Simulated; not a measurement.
# AuLu, PBEsol with spin-orbit coupling: a self-consistent calculation at fixed positions

Program: an electronic-structure code (development build), plane waves with its own PAW datasets. The cell is a known structure type with other elements put in, at an estimated volume. It was generated, and needn't be a real material.

## Input

Lengths are in Å, energies in eV and positions fractional. Keys for the starting density, mixing and convergence are left out.

```yaml
crystal:
  lattice:
    - [3.506117, 0.0, 0.0]
    - [0.0, 3.506117, 0.0]
    - [0.0, 0.0, 3.506117]
  atoms:
    - { symbol: Au, position: [0.5, 0.5, 0.5] }
    - { symbol: Lu, position: [0.0, 0.0, 0.0] }
kpoints:
  mp_grid: { grid: [5, 5, 5], shift: [0.0, 0.0, 0.0] }
magnetization:
  noncollinear: true
  spin_orbit: true
scf:
  occupations: { method: fermi_dirac }
hamiltonian:
  pseudopotentials: { kind: paw_fr }
  xc: pbesol
basis:
  ecutwfc: 420
```

## Result

- Free energy: -27673.9171 eV per cell, -13836.9585 eV per atom (its zero depends on the PAW datasets)
- Energy extrapolated to zero smearing: -27673.9024 eV per cell
- Valence electrons: 44
- k-points at the start of the run: 10
- Spin: spinor wavefunctions, with every site's spin moment under 0.01 μB

Electrons near each atom are the smooth valence density's integral over a sphere (radii in Å: Au 1.40, Lu 1.40). The spheres may overlap, only waves up to 11 Å⁻¹ are summed, and the values aren't ionic charges.

| Atom | Electrons |
|---|---|
| Au 1 | 17.88 |
| Lu 2 | 22.83 |

Long-wave Fourier components of the smooth valence density, as its integral over the cell times exp(-iG·r), in electrons:

| h k l | d, Å | Re | Im |
|---|---|---|---|
| 0 0 1 | 3.506 | 5.38 | 0.00 |
| 0 1 0 | 3.506 | 5.38 | 0.00 |
| 1 0 0 | 3.506 | 5.38 | 0.00 |
| 0 1 1 | 2.479 | 24.6 | 0.00 |
| 0 1 -1 | 2.479 | 24.6 | 0.00 |
| 1 0 1 | 2.479 | 24.6 | 0.00 |
| 1 0 -1 | 2.479 | 24.6 | 0.00 |
| 1 1 0 | 2.479 | 24.6 | 0.00 |
| 1 -1 0 | 2.479 | 24.6 | 0.00 |
| 1 1 1 | 2.024 | 5.71 | 0.00 |
| 1 1 -1 | 2.024 | 5.71 | 0.00 |
| 1 -1 1 | 2.024 | 5.71 | 0.00 |
| 1 -1 -1 | 2.024 | 5.71 | 0.00 |
| 0 0 2 | 1.753 | 16.2 | 0.00 |

This state isn't known to be the ground state.
